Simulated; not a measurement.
# Hf4Si4Pd4, PBEsol: a self-consistent calculation at fixed positions

Program: an electronic-structure code (development build), plane waves with its own PAW datasets. The cell is strained, with displaced atoms. It was generated, and needn't be a real material.

## Input

Lengths are in Å, energies in eV and positions fractional. Keys for the starting density, mixing and convergence are left out.

```yaml
crystal:
  lattice:
    - [6.714077, -0.030965, -0.045371]
    - [-0.018258, 3.95537, -0.069085]
    - [-0.052242, -0.134907, 7.549828]
  atoms:
    - { symbol: Hf, position: [0.044962, 0.261844, 0.181962] }
    - { symbol: Hf, position: [0.467967, 0.712111, 0.674431] }
    - { symbol: Hf, position: [0.530395, 0.248299, 0.324431] }
    - { symbol: Hf, position: [0.967374, 0.753476, 0.819328] }
    - { symbol: Si, position: [0.763178, 0.253933, 0.640424] }
    - { symbol: Si, position: [0.739246, 0.746973, 0.121018] }
    - { symbol: Si, position: [0.278583, 0.259771, 0.873143] }
    - { symbol: Si, position: [0.241906, 0.755841, 0.381791] }
    - { symbol: Pd, position: [0.151203, 0.258647, 0.555659] }
    - { symbol: Pd, position: [0.355443, 0.7582, 0.045882] }
    - { symbol: Pd, position: [0.652698, 0.245668, 0.946645] }
    - { symbol: Pd, position: [0.862712, 0.704686, 0.440443] }
kpoints:
  mp_grid: { grid: [3, 5, 3], shift: [0.5, 0.0, 0.5] }
magnetization:
  spin_polarized: false
scf:
  occupations: { method: fermi_dirac }
  lower_state_search: "off"
hamiltonian:
  pseudopotentials: { kind: paw }
  xc: pbesol
basis:
  ecutwfc: 420
```

## Result

- Free energy: -92515.9522 eV per cell, -7709.6627 eV per atom (its zero depends on the PAW datasets)
- Energy extrapolated to zero smearing: -92515.8974 eV per cell
- Valence electrons: 192
- k-points at the start of the run: 23
- Spin: not polarised

Electrons near each atom are the smooth valence density's integral over a sphere (radii in Å: Hf 1.40, Si 1.40, Pd 1.40). The spheres may overlap, only waves up to 11 Å⁻¹ are summed, and the values aren't ionic charges.

| Atom | Electrons |
|---|---|
| Hf 1 | 23.91 |
| Hf 2 | 24.00 |
| Hf 3 | 23.90 |
| Hf 4 | 23.94 |
| Si 5 | 3.70 |
| Si 6 | 3.68 |
| Si 7 | 3.76 |
| Si 8 | 3.74 |
| Pd 9 | 17.57 |
| Pd 10 | 17.56 |
| Pd 11 | 17.61 |
| Pd 12 | 17.50 |

Long-wave Fourier components of the smooth valence density, as the integral over the cell of the density times exp(-iG·r), in electrons:

| h k l | d, Å | Re | Im |
|---|---|---|---|
| 0 0 1 | 7.546 | -1.02 | 0.62 |
| 1 0 0 | 6.713 | -0.17 | -2.36 |
| 1 0 -1 | 5.051 | 3.35 | 1.50 |
| 1 0 1 | 4.981 | 0.96 | 0.43 |
| 0 1 0 | 3.953 | -9.36 | -1.03 |
| 0 0 2 | 3.773 | -6.80 | 1.62 |
| 0 1 -1 | 3.554 | 53.3 | 2.57 |
| 0 1 1 | 3.452 | -39.8 | -0.69 |
| 1 -1 0 | 3.421 | 0.87 | -2.14 |
| 1 1 0 | 3.392 | -1.10 | 0.06 |
| 2 0 0 | 3.357 | 48.0 | -0.82 |
| 1 0 -2 | 3.309 | 29.2 | -1.32 |
| 1 0 2 | 3.270 | -34.1 | 0.65 |
| 1 -1 1 | 3.144 | -27.9 | 6.61 |

This state isn't known to be the ground state.
